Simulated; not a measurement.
# Ag2Te4Ga2, a composed functional: a self-consistent calculation at fixed positions

Program: an electronic-structure code (development build), plane waves with its own PAW datasets. The cell is disordered. It was generated, and needn't be a real material.

## Input

Lengths are in Å, energies in eV and positions fractional. Keys for the starting density, mixing and convergence are left out.

```yaml
crystal:
  lattice:
    - [6.111378, -0.900476, 0.722347]
    - [-0.075058, 6.581358, -0.750082]
    - [0.728794, -0.211817, 6.819543]
  atoms:
    - { symbol: Ag, position: [0.797401, 0.1282, 0.473001] }
    - { symbol: Ag, position: [0.32032, 0.396484, 0.430024] }
    - { symbol: Te, position: [0.834558, 0.637454, 0.274861] }
    - { symbol: Te, position: [0.291704, 0.889142, 0.410494] }
    - { symbol: Te, position: [0.200356, 0.815984, 0.889249] }
    - { symbol: Te, position: [0.590483, 0.522003, 0.853611] }
    - { symbol: Ga, position: [0.609881, 0.123198, 0.056498] }
    - { symbol: Ga, position: [0.100698, 0.271074, 0.878104] }
kpoints:
  mp_grid: { grid: [3, 3, 3], shift: [0.0, 0.0, 0.0] }
magnetization:
  spin_polarized: false
scf:
  occupations: { method: gaussian, width: 0.1672 }
  lower_state_search: "off"
hamiltonian:
  pseudopotentials: { kind: paw }
  xc: { exchange: slater, correlation: pbe }
basis:
  ecutwfc: 420
```

## Result

- Free energy: -49219.8032 eV per cell, -6152.4754 eV per atom (its zero depends on the PAW datasets)
- Energy extrapolated to zero smearing: -49219.7756 eV per cell
- Valence electrons: 128
- k-points at the start of the run: 14
- Spin: not polarised

Electrons near each atom are the smooth valence density's integral over a sphere (radii in Å: Ag 1.40, Te 1.40, Ga 1.40). The spheres may overlap, only waves up to 11 Å⁻¹ are summed, and the values aren't ionic charges.

| Atom | Electrons |
|---|---|
| Ag 1 | 17.71 |
| Ag 2 | 17.74 |
| Te 3 | 13.80 |
| Te 4 | 13.83 |
| Te 5 | 13.83 |
| Te 6 | 13.83 |
| Ga 7 | 11.53 |
| Ga 8 | 11.50 |

Long-wave Fourier components of the smooth valence density, as the integral over the cell of the density times exp(-iG·r), in electrons:

| h k l | d, Å | Re | Im |
|---|---|---|---|
| 0 0 1 | 6.646 | -7.91 | -7.36 |
| 0 1 0 | 6.490 | -1.52 | -8.40 |
| 1 0 0 | 6.001 | -5.80 | -5.61 |
| 1 0 1 | 4.992 | 8.27 | 4.03 |
| 0 1 -1 | 4.925 | -7.59 | 10.7 |
| 1 -1 0 | 4.752 | -3.36 | -2.77 |
| 1 -1 1 | 4.407 | -11.0 | -8.44 |
| 0 1 1 | 4.405 | 0.17 | 2.61 |
| 1 1 0 | 4.126 | 15.9 | 2.96 |
| 1 0 -1 | 4.059 | -10.7 | 2.27 |
| 1 1 1 | 3.621 | 9.79 | 4.87 |
| 1 -1 -1 | 3.484 | 2.64 | -19.9 |
| 1 1 -1 | 3.400 | -18.6 | -26.2 |
| 0 0 2 | 3.323 | 22.7 | 50.0 |

This state isn't known to be the ground state.
